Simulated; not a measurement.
# MgBr2, a composed functional: a self-consistent calculation at fixed positions

Program: an electronic-structure code (development build), plane waves with its own PAW datasets. The cell matches entry 9009107 of the Crystallography Open Database, at 0.993 times its volume per atom.

## Input

Lengths are in Å, energies in eV and positions fractional. Keys for the starting density, mixing and convergence are left out.

```yaml
crystal:
  lattice:
    - [3.801183, 0.0, 0.0]
    - [-1.900592, 3.291924, 0.0]
    - [0.0, 0.0, 6.245513]
  atoms:
    - { symbol: Mg, position: [0.0, 0.0, 0.0] }
    - { symbol: Br, position: [0.33333, 0.66667, 0.25] }
    - { symbol: Br, position: [0.66667, 0.33333, 0.75] }
kpoints:
  mp_grid: { grid: [6, 6, 3], shift: [0.0, 0.0, 0.0] }
magnetization:
  spin_polarized: false
scf:
  occupations: { method: gaussian, width: 0.1601 }
  lower_state_search: "off"
hamiltonian:
  pseudopotentials: { kind: paw }
  xc: { exchange: r2scan, correlation: pbe }
basis:
  ecutwfc: 500
```

## Result

- Free energy: -7516.6064 eV per cell, -2505.5355 eV per atom (its zero depends on the PAW datasets)
- Energy extrapolated to zero smearing: -7516.6064 eV per cell
- Valence electrons: 24
- k-points at the start of the run: 17
- Spin: not polarised

Electrons near each atom are the smooth valence density's integral over a sphere (radii in Å: Mg 1.40, Br 1.40). The spheres may overlap, only waves up to 11 Å⁻¹ are summed, and the values aren't ionic charges.

| Atom | Electrons |
|---|---|
| Mg 1 | 8.83 |
| Br 2 | 6.18 |
| Br 3 | 6.18 |

Long-wave Fourier components of the smooth valence density, as its integral over the cell times exp(-iG·r), in electrons:

| h k l | d, Å | Re | Im |
|---|---|---|---|
| 0 0 1 | 6.245 | 8.82 | 0.00 |
| 1 -1 0 | 3.292 | 3.90 | 0.00 |
| 0 1 0 | 3.292 | 3.90 | 0.00 |
| 1 0 0 | 3.292 | 3.90 | 0.00 |
| 0 0 2 | 3.123 | 0.95 | 0.00 |
| 0 1 1 | 2.912 | 11.6 | 0.00 |
| 0 1 -1 | 2.912 | 2.16 | 0.00 |
| 1 0 1 | 2.912 | 2.16 | 0.00 |
| 1 0 -1 | 2.912 | 11.6 | 0.00 |
| 1 -1 1 | 2.912 | 11.6 | 0.00 |
| 1 -1 -1 | 2.912 | 2.16 | 0.00 |
| 0 1 2 | 2.266 | 7.63 | 0.00 |
| 0 1 -2 | 2.266 | 7.43 | 0.00 |
| 1 0 2 | 2.266 | 7.43 | 0.00 |

This state isn't known to be the ground state.
